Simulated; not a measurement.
# Y2C2I2, PBEsol: a self-consistent calculation at fixed positions

Program: an electronic-structure code (development build), plane waves with its own PAW datasets. The cell is strained, with displaced atoms. It was generated, and needn't be a real material.

## Input

Lengths are in Å, energies in eV and positions fractional. Keys for the starting density, mixing and convergence are left out.

```yaml
crystal:
  lattice:
    - [0.009783, 3.930245, 0.010074]
    - [3.613113, -1.956045, -0.003603]
    - [0.541813, -0.025725, -10.531352]
  atoms:
    - { symbol: "Y", position: [0.123961, 0.287248, 0.861241] }
    - { symbol: "Y", position: [0.875017, 0.697059, 0.135151] }
    - { symbol: C, position: [0.41935, 0.835791, 0.963246] }
    - { symbol: C, position: [0.54717, 0.179655, 0.04844] }
    - { symbol: I, position: [0.172372, 0.391971, 0.319986] }
    - { symbol: I, position: [0.844327, 0.665127, 0.665827] }
kpoints:
  mp_grid: { grid: [5, 5, 2], shift: [0.0, 0.5, 0.0] }
magnetization:
  spin_polarized: false
scf:
  occupations: { method: methfessel_paxton, width: 0.2042 }
  lower_state_search: "off"
hamiltonian:
  pseudopotentials: { kind: paw }
  xc: pbesol
basis:
  ecutwfc: 420
```

## Result

- Free energy: -22952.0286 eV per cell, -3825.3381 eV per atom (its zero depends on the PAW datasets)
- Energy extrapolated to zero smearing: -22952.0294 eV per cell
- Valence electrons: 64
- k-points at the start of the run: 26
- Spin: not polarised

Electrons near each atom are the smooth valence density's integral over a sphere (radii in Å: Y 1.40, C 1.06, I 1.40). The spheres may overlap, only waves up to 11 Å⁻¹ are summed, and the values aren't ionic charges.

| Atom | Electrons |
|---|---|
| Y 1 | 8.89 |
| Y 2 | 9.09 |
| C 3 | 3.74 |
| C 4 | 3.80 |
| I 5 | 15.19 |
| I 6 | 15.15 |

Long-wave Fourier components of the smooth valence density, as its integral over the cell times exp(-iG·r), in electrons:

| h k l | d, Å | Re | Im |
|---|---|---|---|
| 0 0 1 | 10.531 | 5.62 | -0.81 |
| 0 0 2 | 5.266 | -12.5 | -1.94 |
| 0 1 0 | 3.613 | -16.1 | 2.47 |
| 0 0 3 | 3.510 | 15.8 | 2.25 |
| 0 1 1 | 3.473 | -0.72 | 1.48 |
| 1 0 0 | 3.460 | 15.3 | -1.10 |
| 1 -1 0 | 3.445 | 8.61 | -0.05 |
| 0 1 -1 | 3.365 | 13.9 | -5.25 |
| 1 0 1 | 3.307 | -14.3 | 0.07 |
| 1 -1 -1 | 3.303 | -13.1 | -3.02 |
| 1 0 -1 | 3.268 | 5.40 | -1.78 |
| 1 -1 1 | 3.247 | 6.07 | 2.13 |
| 0 1 2 | 3.053 | 30.3 | -1.04 |
| 1 -1 -2 | 2.922 | 18.6 | -0.44 |

This state isn't known to be the ground state.
